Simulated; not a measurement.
# Br4Ca2Cd2Pd6O8, PBE: a self-consistent calculation at fixed positions

Program: an electronic-structure code (development build), plane waves with its own PAW datasets. The cell is a stack of two films. It was generated, and needn't be a real material.

## Input

Lengths are in Å, energies in eV and positions fractional. Keys for the starting density, mixing and convergence are left out.

```yaml
crystal:
  lattice:
    - [6.024489, -0.019311, 0.180868]
    - [0.015799, -5.031513, 0.01251]
    - [0.389097, -0.032897, 13.313548]
  atoms:
    - { symbol: Br, position: [0.01733, 0.928708, 0.108775] }
    - { symbol: Br, position: [0.448219, 0.929897, 0.30322] }
    - { symbol: Br, position: [0.508778, 0.483923, 0.049367] }
    - { symbol: Br, position: [0.947582, 0.415409, 0.335302] }
    - { symbol: Ca, position: [0.748273, 0.957409, 0.420157] }
    - { symbol: Ca, position: [0.218094, 0.38102, 0.188843] }
    - { symbol: Cd, position: [0.944963, 0.628507, 0.677705] }
    - { symbol: Cd, position: [0.409231, 0.093384, 0.910602] }
    - { symbol: Pd, position: [0.427915, 0.624621, 0.798796] }
    - { symbol: Pd, position: [0.934625, 0.371158, 0.904782] }
    - { symbol: Pd, position: [0.412885, 0.620878, 0.565274] }
    - { symbol: Pd, position: [0.937062, 0.814087, 0.908816] }
    - { symbol: Pd, position: [0.692998, 0.140431, 0.671393] }
    - { symbol: Pd, position: [0.225796, 0.102811, 0.663043] }
    - { symbol: O, position: [0.182029, 0.890223, 0.78943] }
    - { symbol: O, position: [0.697668, 0.327772, 0.798288] }
    - { symbol: O, position: [0.159098, 0.341758, 0.56863] }
    - { symbol: O, position: [0.717322, 0.820146, 0.584354] }
    - { symbol: O, position: [0.775877, 0.364478, 0.528793] }
    - { symbol: O, position: [0.212238, 0.875553, 0.553725] }
    - { symbol: O, position: [0.66506, 0.842317, 0.80045] }
    - { symbol: O, position: [0.201673, 0.372751, 0.795623] }
kpoints:
  mp_grid: { grid: [3, 4, 2], shift: [0.5, 0.0, 0.5] }
magnetization:
  spin_polarized: false
scf:
  occupations: { method: gaussian, width: 0.0824 }
  lower_state_search: "off"
hamiltonian:
  pseudopotentials: { kind: paw }
  xc: pbe
basis:
  ecutwfc: 420
```

## Result

- Free energy: -77641.6917 eV per cell, -3529.1678 eV per atom (its zero depends on the PAW datasets)
- Energy extrapolated to zero smearing: -77641.6555 eV per cell
- Valence electrons: 244
- k-points at the start of the run: 12
- Spin: not polarised

Electrons near each atom are the smooth valence density's integral over a sphere (radii in Å: Br 1.40, Ca 1.40, Cd 1.40, Pd 1.40, O 0.95). The spheres may overlap, only waves up to 11 Å⁻¹ are summed, and the values aren't ionic charges.

| Atom | Electrons |
|---|---|
| Br 1 | 6.06 |
| Br 2 | 6.17 |
| Br 3 | 6.11 |
| Br 4 | 6.20 |
| Ca 5 | 8.56 |
| Ca 6 | 8.59 |
| Cd 7 | 18.68 |
| Cd 8 | 18.54 |
| Pd 9 | 18.09 |
| Pd 10 | 17.42 |
| Pd 11 | 17.66 |
| Pd 12 | 17.37 |
| Pd 13 | 17.45 |
| Pd 14 | 18.06 |
| O 15 | 5.66 |
| O 16 | 5.61 |
| O 17 | 5.63 |
| O 18 | 5.64 |
| O 19 | 5.39 |
| O 20 | 5.73 |
| O 21 | 5.67 |
| O 22 | 5.66 |

Long-wave Fourier components of the smooth valence density, as its integral over the cell times exp(-iG·r), in electrons:

| h k l | d, Å | Re | Im |
|---|---|---|---|
| 0 0 1 | 13.296 | -5.14 | 101 |
| 0 0 2 | 6.648 | -15.0 | 0.02 |
| 1 0 0 | 6.016 | 5.07 | -6.54 |
| 1 0 1 | 5.607 | 7.79 | -5.46 |
| 1 0 -1 | 5.364 | 8.58 | -4.12 |
| 0 1 0 | 5.031 | -0.16 | 3.65 |
| 0 1 1 | 4.713 | -5.67 | -8.76 |
| 0 1 -1 | 4.699 | 8.02 | -7.86 |
| 1 0 2 | 4.598 | -14.2 | 6.51 |
| 0 0 3 | 4.432 | -1.23 | 40.0 |
| 1 0 -2 | 4.335 | 13.5 | 7.72 |
| 0 1 2 | 4.021 | 2.90 | 9.34 |
| 0 1 -2 | 4.003 | 4.41 | -4.99 |
| 1 1 0 | 3.871 | -14.8 | 0.58 |

This state isn't known to be the ground state.
